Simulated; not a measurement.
# Ca4Si6Re2, PBE: a self-consistent calculation at fixed positions

Program: an electronic-structure code (development build), plane waves with its own PAW datasets. The cell is a known structure type with other elements put in, at an estimated volume. It was generated, and needn't be a real material.

## Input

Lengths are in Å, energies in eV and positions fractional. Keys for the starting density, mixing and convergence are left out.

```yaml
crystal:
  lattice:
    - [-4.087153, 7.073749, 0.0]
    - [4.087153, 0.0, 4.249853]
    - [4.087153, 7.073749, 0.0]
  atoms:
    - { symbol: Ca, position: [0.24885, 0.4977, 0.75115] }
    - { symbol: Ca, position: [0.75115, 0.5023, 0.24885] }
    - { symbol: Ca, position: [0.25, 0.5, 0.25] }
    - { symbol: Ca, position: [0.75, 0.5, 0.75] }
    - { symbol: Si, position: [0.83667, 0.0, 0.32473] }
    - { symbol: Si, position: [0.16333, 0.0, 0.67527] }
    - { symbol: Si, position: [0.67527, 0.0, 0.16333] }
    - { symbol: Si, position: [0.32473, 0.0, 0.83667] }
    - { symbol: Si, position: [0.1618, 0.0, 0.1618] }
    - { symbol: Si, position: [0.8382, 0.0, 0.8382] }
    - { symbol: Re, position: [0.66668, 0.0, 0.66668] }
    - { symbol: Re, position: [0.33332, 0.0, 0.33332] }
kpoints:
  mp_grid: { grid: [4, 4, 4], shift: [0.0, 0.5, 0.0] }
magnetization:
  spin_polarized: false
scf:
  occupations: { method: fermi_dirac }
  lower_state_search: "off"
hamiltonian:
  pseudopotentials: { kind: paw }
  xc: pbe
basis:
  ecutwfc: 420
```

## Result

- Free energy: -32819.3327 eV per cell, -2734.9444 eV per atom (its zero depends on the PAW datasets)
- Energy extrapolated to zero smearing: -32819.1185 eV per cell
- Valence electrons: 94
- k-points at the start of the run: 15
- Spin: not polarised

Electrons near each atom are the smooth valence density's integral over a sphere (radii in Å: Ca 1.40, Si 1.40, Re 1.40). The spheres may overlap, only waves up to 11 Å⁻¹ are summed, and the values aren't ionic charges.

| Atom | Electrons |
|---|---|
| Ca 1 | 8.51 |
| Ca 2 | 8.51 |
| Ca 3 | 8.50 |
| Ca 4 | 8.50 |
| Si 5 | 3.67 |
| Si 6 | 3.67 |
| Si 7 | 3.67 |
| Si 8 | 3.67 |
| Si 9 | 3.64 |
| Si 10 | 3.64 |
| Re 11 | 13.70 |
| Re 12 | 13.70 |

Long-wave Fourier components of the smooth valence density, as its integral over the cell times exp(-iG·r), in electrons:

| h k l | d, Å | Re | Im |
|---|---|---|---|
| 1 0 1 | 7.074 | -9.54 | 0.00 |
| 0 0 1 | 5.439 | -9.08 | 0.00 |
| 0 1 1 | 5.439 | -9.08 | 0.00 |
| 1 0 0 | 5.439 | -9.08 | 0.00 |
| 1 -1 0 | 5.439 | -9.08 | 0.00 |
| 0 1 0 | 4.250 | 6.32 | 0.00 |
| 1 -1 -1 | 4.087 | 17.5 | 0.00 |
| 1 0 2 | 3.682 | 16.6 | 0.00 |
| 2 0 1 | 3.682 | 16.6 | 0.00 |
| 2 -1 1 | 3.682 | 16.6 | 0.00 |
| 1 1 2 | 3.682 | 16.6 | 0.00 |
| 1 -1 1 | 3.643 | -7.74 | 0.00 |
| 1 1 1 | 3.643 | -7.74 | 0.00 |
| 0 1 2 | 3.539 | 11.0 | 0.00 |

This state isn't known to be the ground state.
